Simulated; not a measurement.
# NZr, Hartree-Fock: a self-consistent calculation at fixed positions

Program: an electronic-structure code (development build), plane waves with its own PAW datasets. The cell is a known structure type with other elements put in, at an estimated volume. It was generated, and needn't be a real material.

## Input

Lengths are in Å, energies in eV and positions fractional. Keys for the starting density, mixing and convergence are left out.

```yaml
crystal:
  lattice:
    - [0.0, 2.174138, 2.174138]
    - [2.174138, 0.0, 2.174138]
    - [2.174138, 2.174138, 0.0]
  atoms:
    - { symbol: "N", position: [0.5, 0.5, 0.5] }
    - { symbol: Zr, position: [0.0, 0.0, 0.0] }
kpoints:
  mp_grid: { grid: [4, 4, 4], shift: [0, 0, 0] }
magnetization:
  spin_polarized: false
scf:
  occupations: { method: methfessel_paxton, width: 0.1191 }
hamiltonian:
  pseudopotentials: { kind: paw }
  xc: hf
basis:
  ecutwfc: 420
```

## Result

The hybrid ran on the mesh above. Its free energy and density were then corrected to a 7×7×7 mesh, by adding the change that a PBE run showed between the two meshes.

- Free energy: -4516.4775 eV per cell, -2258.2387 eV per atom (its zero depends on the PAW datasets)
- Valence electrons: 17
- k-points at the start of the run: 8
- Spin: not polarised

Electrons near each atom are the smooth valence density's integral over a sphere (radii in Å: N 1.02, Zr 1.40). The spheres may overlap, only waves up to 11 Å⁻¹ are summed, and the values aren't ionic charges.

| Atom | Electrons |
|---|---|
| N 1 | 5.38 |
| Zr 2 | 10.69 |

Long-wave Fourier components of the smooth valence density, as its integral over the cell times exp(-iG·r), in electrons:

| h k l | d, Å | Re | Im |
|---|---|---|---|
| 0 0 1 | 2.510 | 1.65 | 0.00 |
| 0 1 0 | 2.510 | 1.65 | 0.00 |
| 1 0 0 | 2.510 | 1.65 | 0.00 |
| 1 1 1 | 2.510 | 1.65 | 0.00 |
| 0 1 1 | 2.174 | 6.17 | 0.00 |
| 1 0 1 | 2.174 | 6.17 | 0.00 |
| 1 1 0 | 2.174 | 6.17 | 0.00 |
| 0 1 -1 | 1.537 | 2.65 | 0.00 |
| 1 0 -1 | 1.537 | 2.65 | 0.00 |
| 1 1 2 | 1.537 | 2.65 | 0.00 |
| 1 -1 0 | 1.537 | 2.65 | 0.00 |
| 1 2 1 | 1.537 | 2.65 | 0.00 |
| 2 1 1 | 1.537 | 2.65 | 0.00 |
| 0 1 2 | 1.311 | 0.14 | 0.00 |

This state isn't known to be the ground state.
